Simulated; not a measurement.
# Re2W2O8, a composed functional: a self-consistent calculation at fixed positions

Program: an electronic-structure code (development build), plane waves with its own PAW datasets. The cell is a known structure type with other elements put in, then strained and with its atoms displaced. It was generated, and needn't be a real material.

## Input

Lengths are in Å, energies in eV and positions fractional. Keys for the starting density, mixing and convergence are left out.

```yaml
crystal:
  lattice:
    - [4.79132, -0.0175, -0.073268]
    - [-0.0211, 5.722871, -0.009393]
    - [-0.076707, -0.008156, 5.058918]
  atoms:
    - { symbol: Re, position: [0.514528, 0.65452, 0.227573] }
    - { symbol: Re, position: [0.515595, 0.321585, 0.749832] }
    - { symbol: W, position: [0.999904, 0.180528, 0.268009] }
    - { symbol: W, position: [0.984522, 0.823719, 0.734791] }
    - { symbol: O, position: [0.217825, 0.120342, 0.560276] }
    - { symbol: O, position: [0.805736, 0.118832, 0.96013] }
    - { symbol: O, position: [0.803217, 0.882331, 0.412843] }
    - { symbol: O, position: [0.213009, 0.904146, 0.074761] }
    - { symbol: O, position: [0.240877, 0.38267, 0.089595] }
    - { symbol: O, position: [0.75509, 0.39434, 0.392539] }
    - { symbol: O, position: [0.765872, 0.617538, 0.90925] }
    - { symbol: O, position: [0.261107, 0.644405, 0.624521] }
kpoints:
  mp_grid: { grid: [4, 3, 4], shift: [0.0, 0.0, 0.5] }
magnetization:
  spin_polarized: false
scf:
  occupations: { method: fermi_dirac }
  lower_state_search: "off"
hamiltonian:
  pseudopotentials: { kind: paw }
  xc:
    exchange: { pbe: { weight: 1.0, kappa: 1.261, mu: 0.1652 } }
    correlation: lyp
basis:
  ecutwfc: 420
```

## Result

- Free energy: -46666.8834 eV per cell, -3888.9070 eV per atom (its zero depends on the PAW datasets)
- Energy extrapolated to zero smearing: -46666.7413 eV per cell
- Valence electrons: 106
- k-points at the start of the run: 24
- Spin: not polarised

Electrons near each atom are the smooth valence density's integral over a sphere (radii in Å: Re 1.40, W 1.40, O 0.95). The spheres may overlap, only waves up to 11 Å⁻¹ are summed, and the values aren't ionic charges.

| Atom | Electrons |
|---|---|
| Re 1 | 13.65 |
| Re 2 | 13.54 |
| W 3 | 13.84 |
| W 4 | 13.52 |
| O 5 | 5.87 |
| O 6 | 5.85 |
| O 7 | 5.86 |
| O 8 | 5.72 |
| O 9 | 5.76 |
| O 10 | 5.84 |
| O 11 | 5.83 |
| O 12 | 5.77 |

Long-wave Fourier components of the smooth valence density, as its integral over the cell times exp(-iG·r), in electrons:

| h k l | d, Å | Re | Im |
|---|---|---|---|
| 0 1 0 | 5.723 | -1.75 | -0.79 |
| 0 0 1 | 5.057 | 1.01 | -1.35 |
| 1 0 0 | 4.790 | 4.35 | 2.70 |
| 0 1 -1 | 3.796 | 0.11 | 0.29 |
| 0 1 1 | 3.783 | -3.79 | 0.63 |
| 1 -1 0 | 3.686 | 21.7 | -2.33 |
| 1 1 0 | 3.660 | 19.8 | -1.74 |
| 1 0 -1 | 3.532 | -3.21 | 1.20 |
| 1 0 1 | 3.426 | -0.66 | -0.62 |
| 1 -1 -1 | 3.010 | -25.9 | 4.67 |
| 1 1 -1 | 3.001 | 26.5 | -0.68 |
| 1 -1 1 | 2.949 | 24.0 | -0.50 |
| 1 1 1 | 2.929 | -25.2 | -0.15 |
| 0 2 0 | 2.861 | -12.8 | -1.21 |

This state isn't known to be the ground state.
